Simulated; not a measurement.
# Pd4Se8, BLYP: a self-consistent calculation at fixed positions

Program: an electronic-structure code (development build), plane waves with its own PAW datasets. The cell matches entry 1539273 of the Crystallography Open Database, at 0.985 times its volume per atom.

## Input

Lengths are in Å, energies in eV and positions fractional. Keys for the starting density, mixing and convergence are left out.

```yaml
crystal:
  lattice:
    - [5.69103571, 0.0, 0.0]
    - [0.0, 5.77063061, 0.0]
    - [0.0, 0.0, 7.63116152]
  atoms:
    - { symbol: Pd, position: [0.0, 0.0, 0.0] }
    - { symbol: Pd, position: [0.5, 0.0, 0.5] }
    - { symbol: Pd, position: [0.5, 0.5, 0.0] }
    - { symbol: Pd, position: [0.0, 0.5, 0.5] }
    - { symbol: Se, position: [0.39, 0.38, 0.41] }
    - { symbol: Se, position: [0.11, 0.62, 0.91] }
    - { symbol: Se, position: [0.89, 0.12, 0.59] }
    - { symbol: Se, position: [0.61, 0.88, 0.09] }
    - { symbol: Se, position: [0.61, 0.62, 0.59] }
    - { symbol: Se, position: [0.89, 0.38, 0.09] }
    - { symbol: Se, position: [0.11, 0.88, 0.41] }
    - { symbol: Se, position: [0.39, 0.12, 0.91] }
kpoints:
  mp_grid: { grid: [3, 3, 3], shift: [0.0, 0.0, 0.5] }
magnetization:
  spin_polarized: false
scf:
  occupations: { method: fermi_dirac }
  lower_state_search: "off"
hamiltonian:
  pseudopotentials: { kind: paw }
  xc: blyp
basis:
  ecutwfc: 420
```

## Result

- Free energy: -71793.2299 eV per cell, -5982.7692 eV per atom (its zero depends on the PAW datasets)
- Energy extrapolated to zero smearing: -71793.2143 eV per cell
- Valence electrons: 200
- k-points at the start of the run: 8
- Spin: not polarised

Electrons near each atom are the smooth valence density's integral over a sphere (radii in Å: Pd 1.40, Se 1.40). The spheres may overlap, only waves up to 11 Å⁻¹ are summed, and the values aren't ionic charges.

| Atom | Electrons |
|---|---|
| Pd 1 | 17.57 |
| Pd 2 | 17.57 |
| Pd 3 | 17.57 |
| Pd 4 | 17.57 |
| Se 5 | 15.22 |
| Se 6 | 15.22 |
| Se 7 | 15.22 |
| Se 8 | 15.22 |
| Se 9 | 15.22 |
| Se 10 | 15.22 |
| Se 11 | 15.22 |
| Se 12 | 15.22 |

Long-wave Fourier components of the smooth valence density, as its integral over the cell times exp(-iG·r), in electrons:

| h k l | d, Å | Re | Im |
|---|---|---|---|
| 0 0 2 | 3.816 | 96.2 | 0.00 |
| 1 1 1 | 3.579 | 7.18 | 0.00 |
| 1 1 -1 | 3.579 | 7.18 | 0.00 |
| 1 -1 1 | 3.579 | 7.18 | 0.00 |
| 1 -1 -1 | 3.579 | 7.18 | 0.00 |
| 1 0 2 | 3.169 | 51.5 | 0.00 |
| 1 0 -2 | 3.169 | -51.5 | 0.00 |
| 0 2 0 | 2.885 | 50.8 | 0.00 |
| 2 0 0 | 2.845 | 60.7 | 0.00 |
| 1 1 2 | 2.778 | -39.4 | 0.00 |
| 1 1 -2 | 2.778 | 39.4 | 0.00 |
| 1 -1 2 | 2.778 | 39.4 | 0.00 |
| 1 -1 -2 | 2.778 | -39.4 | 0.00 |
| 0 2 1 | 2.699 | 43.4 | 0.00 |

This state isn't known to be the ground state.
